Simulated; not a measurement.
# K2Sc2S4, a composed functional: a self-consistent calculation at fixed positions

Program: an electronic-structure code (development build), plane waves with its own PAW datasets. The cell is strained, with displaced atoms. It was generated, and needn't be a real material.

## Input

Lengths are in Å, energies in eV and positions fractional. Keys for the starting density, mixing and convergence are left out.

```yaml
crystal:
  lattice:
    - [5.87234, 3.517841, 0.256168]
    - [-1.783674, 3.216858, 0.025227]
    - [2.176827, 1.354619, 7.145543]
  atoms:
    - { symbol: K, position: [0.982078, 0.970983, 0.968805] }
    - { symbol: K, position: [0.469596, 0.489049, 0.962534] }
    - { symbol: Sc, position: [0.021947, 0.48566, 0.505153] }
    - { symbol: Sc, position: [0.522099, 0.985273, 0.53043] }
    - { symbol: S, position: [0.2994, 0.565069, 0.686875] }
    - { symbol: S, position: [0.753617, 0.096305, 0.683558] }
    - { symbol: S, position: [0.239674, 0.026545, 0.285561] }
    - { symbol: S, position: [0.737199, 0.507501, 0.311728] }
kpoints:
  mp_grid: { grid: [3, 5, 3], shift: [0.0, 0.5, 0.5] }
magnetization:
  spin_polarized: false
scf:
  occupations: { method: cold, width: 0.0372 }
  lower_state_search: "off"
hamiltonian:
  pseudopotentials: { kind: paw }
  xc: { exchange: b88, correlation: lda }
total_charge: -1
basis:
  ecutwfc: 420
```

## Result

- Free energy: -11144.1278 eV per cell, -1393.0160 eV per atom (its zero depends on the PAW datasets)
- Energy extrapolated to zero smearing: -11144.1269 eV per cell
- Valence electrons: 65
- k-points at the start of the run: 23
- Spin: not polarised

Electrons near each atom are the smooth valence density's integral over a sphere (radii in Å: K 1.40, Sc 1.40, S 1.32). The spheres may overlap, only waves up to 11 Å⁻¹ are summed, and the values aren't ionic charges.

| Atom | Electrons |
|---|---|
| K 1 | 7.94 |
| K 2 | 8.03 |
| Sc 3 | 9.73 |
| Sc 4 | 10.04 |
| S 5 | 5.70 |
| S 6 | 5.68 |
| S 7 | 5.49 |
| S 8 | 5.50 |

Long-wave Fourier components of the smooth valence density, as its integral over the cell times exp(-iG·r), in electrons:

| h k l | d, Å | Re | Im |
|---|---|---|---|
| 0 0 1 | 7.044 | -11.3 | 5.03 |
| 1 0 0 | 6.354 | -1.48 | -0.34 |
| 1 0 1 | 5.946 | 0.12 | -4.51 |
| 1 0 -1 | 4.031 | 0.84 | 1.21 |
| 1 0 2 | 3.724 | 1.32 | 2.76 |
| 0 1 0 | 3.676 | -0.46 | -0.35 |
| 0 0 2 | 3.522 | 13.6 | 0.54 |
| 2 0 1 | 3.411 | -1.70 | 11.1 |
| 0 1 1 | 3.275 | 0.51 | 1.35 |
| 0 1 -1 | 3.243 | 0.73 | 0.43 |
| 1 1 0 | 3.220 | 0.64 | 2.26 |
| 2 0 0 | 3.177 | 11.5 | 0.55 |
| 1 1 1 | 3.177 | 10.9 | 6.65 |
| 1 -1 0 | 3.146 | -3.22 | 2.96 |

This state isn't known to be the ground state.
